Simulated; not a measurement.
# La2GeMgO6, r2SCAN: a self-consistent calculation at fixed positions

Program: an electronic-structure code (development build), plane waves with its own PAW datasets. The cell is strained, with displaced atoms. It was generated, and needn't be a real material.

## Input

Lengths are in Å, energies in eV and positions fractional. Keys for the starting density, mixing and convergence are left out.

```yaml
crystal:
  lattice:
    - [2.86477, 1.497351, 4.540397]
    - [-2.693966, 1.611292, 4.393634]
    - [0.184077, -3.151106, 4.482223]
  atoms:
    - { symbol: La, position: [0.768996, 0.720479, 0.760293] }
    - { symbol: Ge, position: [0.51121, 0.488211, 0.523149] }
    - { symbol: Mg, position: [0.990787, 0.9965, 0.974548] }
    - { symbol: O, position: [0.650038, 0.266891, 0.786035] }
    - { symbol: O, position: [0.807635, 0.661913, 0.251172] }
    - { symbol: O, position: [0.228105, 0.760504, 0.706448] }
    - { symbol: O, position: [0.17048, 0.325395, 0.761565] }
    - { symbol: O, position: [0.750206, 0.183165, 0.362278] }
    - { symbol: O, position: [0.367179, 0.726194, 0.147389] }
    - { symbol: La, position: [0.231328, 0.247102, 0.249912] }
kpoints:
  mp_grid: { grid: [4, 4, 4], shift: [0.5, 0.5, 0.0] }
magnetization:
  spin_polarized: false
scf:
  occupations: { method: fermi_dirac }
  lower_state_search: "off"
hamiltonian:
  pseudopotentials: { kind: paw }
  xc: r2scan
basis:
  ecutwfc: 500
```

## Result

- Free energy: -22183.1965 eV per cell, -2218.3197 eV per atom (its zero depends on the PAW datasets)
- Energy extrapolated to zero smearing: -22183.1965 eV per cell
- Valence electrons: 82
- k-points at the start of the run: 32
- Spin: not polarised

Electrons near each atom are the smooth valence density's integral over a sphere (radii in Å: La 1.40, Ge 1.40, Mg 1.40, O 0.95). The spheres may overlap, only waves up to 11 Å⁻¹ are summed, and the values aren't ionic charges.

| Atom | Electrons |
|---|---|
| La 1 | 8.46 |
| Ge 2 | 15.38 |
| Mg 3 | 9.79 |
| O 4 | 5.96 |
| O 5 | 5.84 |
| O 6 | 5.88 |
| O 7 | 5.82 |
| O 8 | 5.82 |
| O 9 | 5.76 |
| La 10 | 8.18 |

Long-wave Fourier components of the smooth valence density, as its integral over the cell times exp(-iG·r), in electrons:

| h k l | d, Å | Re | Im |
|---|---|---|---|
| 0 1 0 | 4.506 | -8.31 | -0.47 |
| 1 0 0 | 4.491 | -3.03 | 2.04 |
| 1 1 1 | 4.467 | -9.94 | 2.88 |
| 0 0 1 | 4.444 | -2.75 | 5.01 |
| 1 0 1 | 4.033 | 15.0 | -2.84 |
| 1 1 0 | 3.841 | 15.5 | 0.56 |
| 0 1 1 | 3.771 | 14.3 | 2.26 |
| 2 1 1 | 2.783 | 16.2 | -0.57 |
| 0 1 -1 | 2.779 | 12.7 | 5.34 |
| 1 -1 0 | 2.775 | 13.6 | -0.33 |
| 1 1 2 | 2.735 | 16.8 | -1.35 |
| 1 2 1 | 2.699 | 15.2 | 1.46 |
| 1 0 -1 | 2.683 | 10.7 | -3.79 |
| 1 -1 1 | 2.416 | 1.47 | 2.14 |

This state isn't known to be the ground state.
